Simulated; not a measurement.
# Ni2In8Y2, r2SCAN: a self-consistent calculation at fixed positions

Program: an electronic-structure code (development build), plane waves with its own PAW datasets. The cell is a known structure type with other elements put in, at an estimated volume. It was generated, and needn't be a real material.

## Input

Lengths are in Å, energies in eV and positions fractional. Keys for the starting density, mixing and convergence are left out.

```yaml
crystal:
  lattice:
    - [4.433743, 0.0, 0.0]
    - [2.216871, -8.336061, 0.0]
    - [0.0, 0.0, -7.348266]
  atoms:
    - { symbol: Ni, position: [0.776, 0.448, 0.75] }
    - { symbol: Ni, position: [0.224, 0.552, 0.25] }
    - { symbol: In, position: [0.927, 0.146, 0.75] }
    - { symbol: In, position: [0.073, 0.854, 0.25] }
    - { symbol: In, position: [0.5, 0.0, 0.0] }
    - { symbol: In, position: [0.5, 0.0, 0.5] }
    - { symbol: "Y", position: [0.118, 0.764, 0.75] }
    - { symbol: "Y", position: [0.882, 0.236, 0.25] }
    - { symbol: In, position: [0.3154, 0.3692, 0.953] }
    - { symbol: In, position: [0.6846, 0.6308, 0.453] }
    - { symbol: In, position: [0.6846, 0.6308, 0.047] }
    - { symbol: In, position: [0.3154, 0.3692, 0.547] }
kpoints:
  mp_grid: { grid: [4, 2, 3], shift: [0.0, 0.0, 0.0] }
magnetization:
  spin_polarized: false
scf:
  occupations: { method: cold, width: 0.0175 }
  lower_state_search: "off"
hamiltonian:
  pseudopotentials: { kind: paw }
  xc: r2scan
basis:
  ecutwfc: 500
```

## Result

- Free energy: -64309.4733 eV per cell, -5359.1228 eV per atom (its zero depends on the PAW datasets)
- Energy extrapolated to zero smearing: -64309.4735 eV per cell
- Valence electrons: 162
- k-points at the start of the run: 12
- Spin: not polarised

Electrons near each atom are the smooth valence density's integral over a sphere (radii in Å: Ni 1.38, In 1.40, Y 1.40). The spheres may overlap, only waves up to 11 Å⁻¹ are summed, and the values aren't ionic charges.

| Atom | Electrons |
|---|---|
| Ni 1 | 17.66 |
| Ni 2 | 17.66 |
| In 3 | 11.55 |
| In 4 | 11.55 |
| In 5 | 11.47 |
| In 6 | 11.47 |
| Y 7 | 8.73 |
| Y 8 | 8.73 |
| In 9 | 11.53 |
| In 10 | 11.53 |
| In 11 | 11.53 |
| In 12 | 11.53 |

Long-wave Fourier components of the smooth valence density, as its integral over the cell times exp(-iG·r), in electrons:

| h k l | d, Å | Re | Im |
|---|---|---|---|
| 0 1 0 | 8.336 | -25.2 | 0.00 |
| 0 1 1 | 5.512 | 20.2 | 0.00 |
| 0 1 -1 | 5.512 | -20.2 | 0.00 |
| 1 0 0 | 4.285 | -1.80 | 0.00 |
| 1 1 0 | 4.285 | -1.82 | 0.00 |
| 0 2 0 | 4.168 | 22.2 | 0.00 |
| 1 0 1 | 3.701 | -19.3 | 0.00 |
| 1 0 -1 | 3.701 | 19.3 | 0.00 |
| 1 1 1 | 3.701 | 19.3 | 0.00 |
| 1 1 -1 | 3.701 | -19.3 | 0.00 |
| 0 0 2 | 3.674 | -13.2 | 0.00 |
| 0 2 1 | 3.625 | -13.5 | 0.00 |
| 0 2 -1 | 3.625 | 13.5 | 0.00 |
| 1 2 0 | 3.466 | -2.51 | 0.00 |

This state isn't known to be the ground state.
